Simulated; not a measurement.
# Si2C2, PBE: a self-consistent calculation at fixed positions

Program: an electronic-structure code (development build), plane waves with its own PAW datasets. The cell is strained, with displaced atoms. It was generated, and needn't be a real material.

## Input

Lengths are in Å, energies in eV and positions fractional. Keys for the starting density, mixing and convergence are left out.

```yaml
crystal:
  lattice:
    - [-2.184663, 0.017033, 2.190406]
    - [2.188055, -0.006229, 2.193797]
    - [-0.023263, 4.361243, 0.010804]
  atoms:
    - { symbol: Si, position: [0.03106, 0.010441, 0.991401] }
    - { symbol: Si, position: [0.507836, 0.473115, 0.525812] }
    - { symbol: C, position: [0.991667, 0.52325, 0.263206] }
    - { symbol: C, position: [0.51703, 0.01366, 0.769315] }
kpoints:
  mp_grid: { grid: [6, 6, 4], shift: [0.5, 0.0, 0.0] }
magnetization:
  spin_polarized: false
scf:
  occupations: { method: fermi_dirac }
  lower_state_search: "off"
hamiltonian:
  pseudopotentials: { kind: paw }
  xc: pbe
basis:
  ecutwfc: 420
```

## Result

- Free energy: -1773.7903 eV per cell, -443.4476 eV per atom (its zero depends on the PAW datasets)
- Energy extrapolated to zero smearing: -1773.7895 eV per cell
- Valence electrons: 16
- k-points at the start of the run: 72
- Spin: not polarised

Electrons near each atom are the smooth valence density's integral over a sphere (radii in Å: Si 1.40, C 1.06). The spheres may overlap, only waves up to 11 Å⁻¹ are summed, and the values aren't ionic charges.

| Atom | Electrons |
|---|---|
| Si 1 | 4.55 |
| Si 2 | 4.47 |
| C 3 | 4.11 |
| C 4 | 4.37 |

Long-wave Fourier components of the smooth valence density, as its integral over the cell times exp(-iG·r), in electrons:

| h k l | d, Å | Re | Im |
|---|---|---|---|
| 0 0 1 | 4.361 | 0.15 | 0.39 |
| 0 1 0 | 3.098 | 0.07 | -0.12 |
| 1 0 0 | 3.094 | -0.05 | 0.26 |
| 1 0 1 | 2.536 | 0.60 | -4.33 |
| 0 1 -1 | 2.531 | 1.04 | -4.06 |
| 0 1 1 | 2.521 | 2.03 | 4.02 |
| 1 0 -1 | 2.510 | 0.76 | 4.03 |
| 1 1 0 | 2.192 | -2.60 | 0.41 |
| 1 -1 0 | 2.186 | -2.60 | -0.38 |
| 0 0 2 | 2.180 | -2.55 | 0.59 |
| 1 -1 1 | 1.963 | -0.27 | -0.05 |
| 1 1 1 | 1.962 | -0.20 | -0.04 |
| 1 1 -1 | 1.955 | 0.09 | 0.04 |
| 1 -1 -1 | 1.946 | 0.16 | 0.12 |

This state isn't known to be the ground state.
